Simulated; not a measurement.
# Ho2Zn2Sn2, PBE: a self-consistent calculation at fixed positions

Program: an electronic-structure code (development build), plane waves with its own PAW datasets. The cell is a known structure type with other elements put in, at an estimated volume. It was generated, and needn't be a real material.

## Input

Lengths are in Å, energies in eV and positions fractional. Keys for the starting density, mixing and convergence are left out.

```yaml
crystal:
  lattice:
    - [2.3436504, 4.05931924, 0.0]
    - [-2.3436504, 4.05931924, 0.0]
    - [0.0, 0.0, 7.53759005]
  atoms:
    - { symbol: Ho, position: [0.0, 0.0, 0.25], spin: 4.0 }
    - { symbol: Ho, position: [0.0, 0.0, 0.75], spin: -4.0 }
    - { symbol: Zn, position: [0.3333, 0.3334, 0.0619] }
    - { symbol: Zn, position: [0.6666, 0.6667, 0.5619] }
    - { symbol: Sn, position: [0.3333, 0.3334, 0.4778] }
    - { symbol: Sn, position: [0.6666, 0.6667, 0.9778] }
kpoints:
  mp_grid: { grid: [5, 5, 3], shift: [0.0, 0.0, 0.0] }
magnetization:
  spin_polarized: true
scf:
  occupations: { method: cold, width: 0.2142 }
hamiltonian:
  pseudopotentials: { kind: paw }
  xc: pbe
basis:
  ecutwfc: 420
```

## Result

- Free energy: -41328.3670 eV per cell, -6888.0612 eV per atom (its zero depends on the PAW datasets)
- Energy extrapolated to zero smearing: -41328.3713 eV per cell
- Valence electrons: 94
- k-points at the start of the run: 38
- Spin: collinear
- Total spin moment of the cell: about 0.0 μB

Electrons near each atom are the smooth valence density's integral over a sphere (radii in Å: Ho 1.40, Zn 1.40, Sn 1.40). The spheres may overlap, only waves up to 11 Å⁻¹ are summed, and the values aren't ionic charges. The spin moments are the program's own, from other spheres that don't overlap.

| Atom | Electrons | Spin moment, μB |
|---|---|---|
| Ho 1 | 18.92 | 3.43 |
| Ho 2 | 18.92 | -3.43 |
| Zn 3 | 11.27 | 0.00 |
| Zn 4 | 11.27 | 0.00 |
| Sn 5 | 12.35 | 0.00 |
| Sn 6 | 12.35 | 0.00 |

Long-wave Fourier components of the smooth valence density, as its integral over the cell times exp(-iG·r), in electrons:

| h k l | d, Å | Re | Im |
|---|---|---|---|
| 0 1 0 | 4.059 | 12.2 | 0.01 |
| 1 0 0 | 4.059 | 12.2 | -0.01 |
| 1 1 0 | 4.059 | 12.2 | 0.00 |
| 0 0 2 | 3.769 | 1.18 | -7.92 |
| 0 1 1 | 3.574 | -8.34 | 1.33 |
| 0 1 -1 | 3.574 | 8.34 | 1.32 |
| 1 0 1 | 3.574 | -8.34 | 1.32 |
| 1 0 -1 | 3.574 | 8.34 | 1.33 |
| 1 1 1 | 3.574 | 8.34 | -1.33 |
| 1 1 -1 | 3.574 | -8.34 | -1.33 |
| 0 1 2 | 2.762 | -38.4 | 3.55 |
| 0 1 -2 | 2.762 | -38.4 | -3.54 |
| 1 0 2 | 2.762 | -38.4 | 3.54 |
| 1 0 -2 | 2.762 | -38.4 | -3.55 |

This state isn't known to be the ground state. An open f shell has many self-consistent states, and a run often ends in a higher one.
